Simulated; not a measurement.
# SrO, PBE: a self-consistent calculation at fixed positions

Program: an electronic-structure code (development build), plane waves with its own PAW datasets. The system is an isolated atom, molecule or cluster in a periodic box.

## Input

Lengths are in Å, energies in eV and positions fractional. Keys for the starting density, mixing and convergence are left out.

```yaml
crystal:
  lattice:
    - [12.410644, 0.0, 0.0]
    - [0.0, 10.490762, 0.0]
    - [0.0, 0.0, 11.182623]
  atoms:
    - { symbol: Sr, position: [0.707522, 0.236693, 0.790656] }
    - { symbol: O, position: [0.490621, 0.035422, 0.850435] }
kpoints:
  mp_grid: { grid: [1, 1, 1], shift: [0.0, 0.0, 0.0] }
magnetization:
  spin_polarized: false
scf:
  occupations: { method: gaussian, width: 0.0348 }
  lower_state_search: "off"
hamiltonian:
  pseudopotentials: { kind: paw }
  xc: pbe
basis:
  ecutwfc: 420
```

## Result

- Free energy: -4105.3333 eV per cell, -2052.6667 eV per atom (its zero depends on the PAW datasets)
- Energy extrapolated to zero smearing: -4105.3121 eV per cell
- Valence electrons: 16
- k-points at the start of the run: 1
- Spin: not polarised

Electrons near each atom are the smooth valence density's integral over a sphere (radii in Å: Sr 1.40, O 0.95). The spheres may overlap, only waves up to 11 Å⁻¹ are summed, and the values aren't ionic charges.

| Atom | Electrons |
|---|---|
| Sr 1 | 7.84 |
| O 2 | 5.21 |

Long-wave Fourier components of the smooth valence density, as its integral over the cell times exp(-iG·r), in electrons:

| h k l | d, Å | Re | Im |
|---|---|---|---|
| 1 0 0 | 12.411 | -8.74 | 8.15 |
| 0 0 1 | 11.183 | 5.98 | 13.6 |
| 0 1 0 | 10.491 | 6.93 | -10.0 |
| 1 0 1 | 8.308 | -11.7 | -5.31 |
| 1 0 -1 | 8.308 | 3.20 | 8.91 |
| 1 1 0 | 8.012 | 1.50 | 3.78 |
| 1 -1 0 | 8.012 | -14.1 | -3.21 |
| 0 1 1 | 7.651 | 12.6 | 2.66 |
| 0 1 -1 | 7.651 | -5.19 | -8.35 |
| 1 1 1 | 6.513 | -5.02 | 3.46 |
| 1 1 -1 | 6.513 | 1.62 | -0.91 |
| 1 -1 1 | 6.513 | -2.62 | -13.4 |
| 1 -1 -1 | 6.513 | -8.02 | 10.7 |
| 2 0 0 | 6.205 | -0.59 | -3.13 |

This state isn't known to be the ground state.
